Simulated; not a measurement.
# I6Sm2, r2SCAN: a self-consistent calculation at fixed positions

Program: an electronic-structure code (development build), plane waves with its own PAW datasets. The cell is a known structure type with other elements put in, at an estimated volume. It was generated, and needn't be a real material.

## Input

Lengths are in Å, energies in eV and positions fractional. Keys for the starting density, mixing and convergence are left out.

```yaml
crystal:
  lattice:
    - [4.223631, 7.31554, 0.0]
    - [-4.223631, 7.31554, 0.0]
    - [0.0, 0.0, 4.707562]
  atoms:
    - { symbol: I, position: [0.2971, 0.0858, 0.25] }
    - { symbol: I, position: [0.9142, 0.3829, 0.75] }
    - { symbol: I, position: [0.6171, 0.2971, 0.25] }
    - { symbol: I, position: [0.7029, 0.9142, 0.75] }
    - { symbol: I, position: [0.0858, 0.6171, 0.25] }
    - { symbol: I, position: [0.3829, 0.7029, 0.75] }
    - { symbol: Sm, position: [0.6667, 0.6666, 0.25] }
    - { symbol: Sm, position: [0.3334, 0.3333, 0.75] }
kpoints:
  mp_grid: { grid: [3, 3, 4], shift: [0.0, 0.0, 0.5] }
magnetization:
  spin_polarized: false
scf:
  occupations: { method: gaussian, width: 0.1854 }
  lower_state_search: standard
hamiltonian:
  pseudopotentials: { kind: paw }
  xc: r2scan
basis:
  ecutwfc: 500
```

## Result

- Free energy: -61686.0722 eV per cell, -7710.7590 eV per atom (its zero depends on the PAW datasets)
- Energy extrapolated to zero smearing: -61685.9067 eV per cell
- Valence electrons: 134
- k-points at the start of the run: 18 (the crystal's symmetry wasn't imposed)
- Spin: not polarised

Electrons near each atom are the smooth valence density's integral over a sphere (radii in Å: I 1.40, Sm 1.40). The spheres may overlap, only waves up to 11 Å⁻¹ are summed, and the values aren't ionic charges.

| Atom | Electrons |
|---|---|
| I 1 | 15.13 |
| I 2 | 15.13 |
| I 3 | 15.14 |
| I 4 | 15.13 |
| I 5 | 15.13 |
| I 6 | 15.13 |
| Sm 7 | 13.52 |
| Sm 8 | 13.52 |

Long-wave Fourier components of the smooth valence density, as the integral over the cell of the density times exp(-iG·r), in electrons:

| h k l | d, Å | Re | Im |
|---|---|---|---|
| 0 1 0 | 7.316 | -19.2 | 0.00 |
| 1 0 0 | 7.316 | -19.2 | 0.00 |
| 1 1 0 | 7.316 | -19.2 | 0.00 |
| 1 -1 0 | 4.224 | -7.50 | -0.01 |
| 1 2 0 | 4.224 | -7.50 | 0.01 |
| 2 1 0 | 4.224 | -7.50 | -0.01 |
| 0 1 1 | 3.959 | -1.29 | 0.01 |
| 0 1 -1 | 3.959 | 1.30 | -0.01 |
| 1 0 1 | 3.959 | -1.29 | -0.01 |
| 1 0 -1 | 3.959 | 1.30 | 0.01 |
| 1 1 1 | 3.959 | 1.29 | 0.00 |
| 1 1 -1 | 3.959 | -1.29 | 0.00 |
| 0 2 0 | 3.658 | -16.1 | -0.01 |
| 2 0 0 | 3.658 | -16.1 | 0.01 |

This state isn't known to be the ground state. Spin polarisation was switched off, and a magnetic state may lie much lower.
